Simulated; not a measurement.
# U2Se2O2, PBE +U: a self-consistent calculation at fixed positions

Program: an electronic-structure code (development build), plane waves with its own PAW datasets. The cell matches entry 1563684 of the Crystallography Open Database, at 1.006 times its volume per atom.

## Input

Lengths are in Å, energies in eV and positions fractional. Keys for the starting density, mixing and convergence are left out.

```yaml
crystal:
  lattice:
    - [3.901611, 0.0, 0.0]
    - [0.0, 3.901611, 0.0]
    - [0.0, 0.0, 6.985444]
  atoms:
    - { symbol: U, position: [0.25, 0.25, 0.18984], spin: 2.0 }
    - { symbol: U, position: [0.75, 0.75, 0.81016], spin: 2.0 }
    - { symbol: Se, position: [0.25, 0.25, 0.6327] }
    - { symbol: Se, position: [0.75, 0.75, 0.3673] }
    - { symbol: O, position: [0.75, 0.25, 0.0] }
    - { symbol: O, position: [0.25, 0.75, 0.0] }
kpoints:
  mp_grid: { grid: [5, 5, 3], shift: [0.0, 0.0, 0.0] }
magnetization:
  spin_polarized: true
scf:
  occupations: { method: gaussian, width: 0.2174 }
hamiltonian:
  pseudopotentials: { kind: paw }
  xc: pbe
  hubbard:
    projectors: all-electron-ortho-atomic
    sites: [{ species: U, l: f, u_eff: 3.46 }]
    double_counting: amf
basis:
  ecutwfc: 420
```

## Result

- Free energy: -40266.6483 eV per cell, -6711.1081 eV per atom (its zero depends on the PAW datasets)
- Energy extrapolated to zero smearing: -40266.6457 eV per cell
- Valence electrons: 72
- k-points at the start of the run: 38 (the crystal's symmetry wasn't imposed)
- Spin: collinear, with every site's spin moment under 0.01 μB

Electrons near each atom are the smooth valence density's integral over a sphere (radii in Å: U 1.40, Se 1.40, O 0.95). The spheres may overlap, only waves up to 11 Å⁻¹ are summed, and the values aren't ionic charges.

| Atom | Electrons |
|---|---|
| U 1 | 10.86 |
| U 2 | 10.86 |
| Se 3 | 15.15 |
| Se 4 | 15.15 |
| O 5 | 5.74 |
| O 6 | 5.74 |

Long-wave Fourier components of the smooth valence density, as the integral over the cell of the density times exp(-iG·r), in electrons:

| h k l | d, Å | Re | Im |
|---|---|---|---|
| 0 0 1 | 6.985 | -0.04 | 0.00 |
| 0 0 2 | 3.493 | -2.55 | 0.00 |
| 0 1 1 | 3.406 | 5.23 | 0.00 |
| 0 1 -1 | 3.406 | -5.23 | 0.00 |
| 1 0 1 | 3.406 | 5.21 | 0.00 |
| 1 0 -1 | 3.406 | -5.21 | 0.00 |
| 1 1 0 | 2.759 | -21.6 | 0.00 |
| 1 -1 0 | 2.759 | 21.6 | 0.00 |
| 0 1 2 | 2.602 | -25.4 | 0.00 |
| 0 1 -2 | 2.602 | 25.4 | 0.00 |
| 1 0 2 | 2.602 | -25.4 | 0.00 |
| 1 0 -2 | 2.602 | 25.4 | 0.00 |
| 1 1 1 | 2.566 | 18.1 | 0.00 |
| 1 1 -1 | 2.566 | 18.1 | 0.00 |

This state isn't known to be the ground state. An open f shell has many self-consistent states, and a run often ends in a higher one.
